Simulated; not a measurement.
# Li8P8, a composed functional: a self-consistent calculation at fixed positions

Program: an electronic-structure code (development build), plane waves with its own PAW datasets. The cell is a crystal's, with a point defect. It was generated, and needn't be a real material.

## Input

Lengths are in Å, energies in eV and positions fractional. Keys for the starting density, mixing and convergence are left out.

```yaml
crystal:
  lattice:
    - [5.546051, 0.056157, -0.040068]
    - [0.049698, 4.950697, -0.014155]
    - [0.674186, -0.018425, 8.690369]
  atoms:
    - { symbol: Li, position: [0.886185, 0.385018, 0.321802] }
    - { symbol: Li, position: [0.618796, 0.882299, 0.16093] }
    - { symbol: Li, position: [0.104091, 0.604351, 0.669466] }
    - { symbol: Li, position: [0.383573, 0.110304, 0.828044] }
    - { symbol: Li, position: [0.194409, 0.66304, 0.032056] }
    - { symbol: Li, position: [0.294753, 0.159289, 0.470942] }
    - { symbol: P, position: [0.807798, 0.331276, 0.971061] }
    - { symbol: Li, position: [0.694308, 0.83923, 0.529131] }
    - { symbol: Li, position: [0.0318, 0.889031, 0.290061] }
    - { symbol: P, position: [0.473162, 0.396849, 0.212621] }
    - { symbol: P, position: [0.962973, 0.096119, 0.706442] }
    - { symbol: P, position: [0.511136, 0.605983, 0.790741] }
    - { symbol: P, position: [0.200173, 0.15517, 0.107426] }
    - { symbol: P, position: [0.303187, 0.647898, 0.393641] }
    - { symbol: P, position: [0.811655, 0.848239, 0.892551] }
    - { symbol: P, position: [0.696314, 0.341615, 0.61275] }
kpoints:
  mp_grid: { grid: [3, 4, 2], shift: [0.0, 0.5, 0.0] }
magnetization:
  spin_polarized: false
scf:
  occupations: { method: fermi_dirac }
  lower_state_search: "off"
hamiltonian:
  pseudopotentials: { kind: paw }
  xc: { exchange: { pbe: 0.1, b88: 0.9 }, correlation: lda }
total_charge: -1
basis:
  ecutwfc: 420
```

## Result

- Free energy: -7848.5737 eV per cell, -490.5359 eV per atom (its zero depends on the PAW datasets)
- Energy extrapolated to zero smearing: -7848.4932 eV per cell
- Valence electrons: 65
- k-points at the start of the run: 12
- Spin: not polarised

Electrons near each atom are the smooth valence density's integral over a sphere (radii in Å: Li 1.40, P 1.39). The spheres may overlap, only waves up to 11 Å⁻¹ are summed, and the values aren't ionic charges.

| Atom | Electrons |
|---|---|
| Li 1 | 2.76 |
| Li 2 | 2.77 |
| Li 3 | 2.83 |
| Li 4 | 2.82 |
| Li 5 | 2.85 |
| Li 6 | 2.78 |
| P 7 | 4.42 |
| Li 8 | 2.83 |
| Li 9 | 3.33 |
| P 10 | 4.91 |
| P 11 | 5.03 |
| P 12 | 4.82 |
| P 13 | 4.77 |
| P 14 | 4.82 |
| P 15 | 4.88 |
| P 16 | 4.96 |

Long-wave Fourier components of the smooth valence density, as its integral over the cell times exp(-iG·r), in electrons:

| h k l | d, Å | Re | Im |
|---|---|---|---|
| 0 0 1 | 8.695 | 2.19 | 1.90 |
| 1 0 0 | 5.532 | -0.49 | 0.99 |
| 0 1 0 | 4.950 | -1.38 | -1.58 |
| 1 0 1 | 4.823 | -6.15 | 2.00 |
| 1 0 -1 | 4.526 | 6.62 | -0.04 |
| 0 0 2 | 4.348 | -3.09 | -0.57 |
| 0 1 -1 | 4.312 | 1.87 | -1.57 |
| 0 1 1 | 4.291 | 1.25 | 0.28 |
| 1 1 0 | 3.727 | 4.23 | -0.19 |
| 1 -1 0 | 3.652 | 2.75 | 0.57 |
| 1 0 2 | 3.541 | 0.97 | 0.04 |
| 1 1 1 | 3.480 | -0.77 | -0.03 |
| 1 -1 1 | 3.429 | 0.09 | -0.10 |
| 1 1 -1 | 3.373 | -1.28 | -0.57 |

This state isn't known to be the ground state.
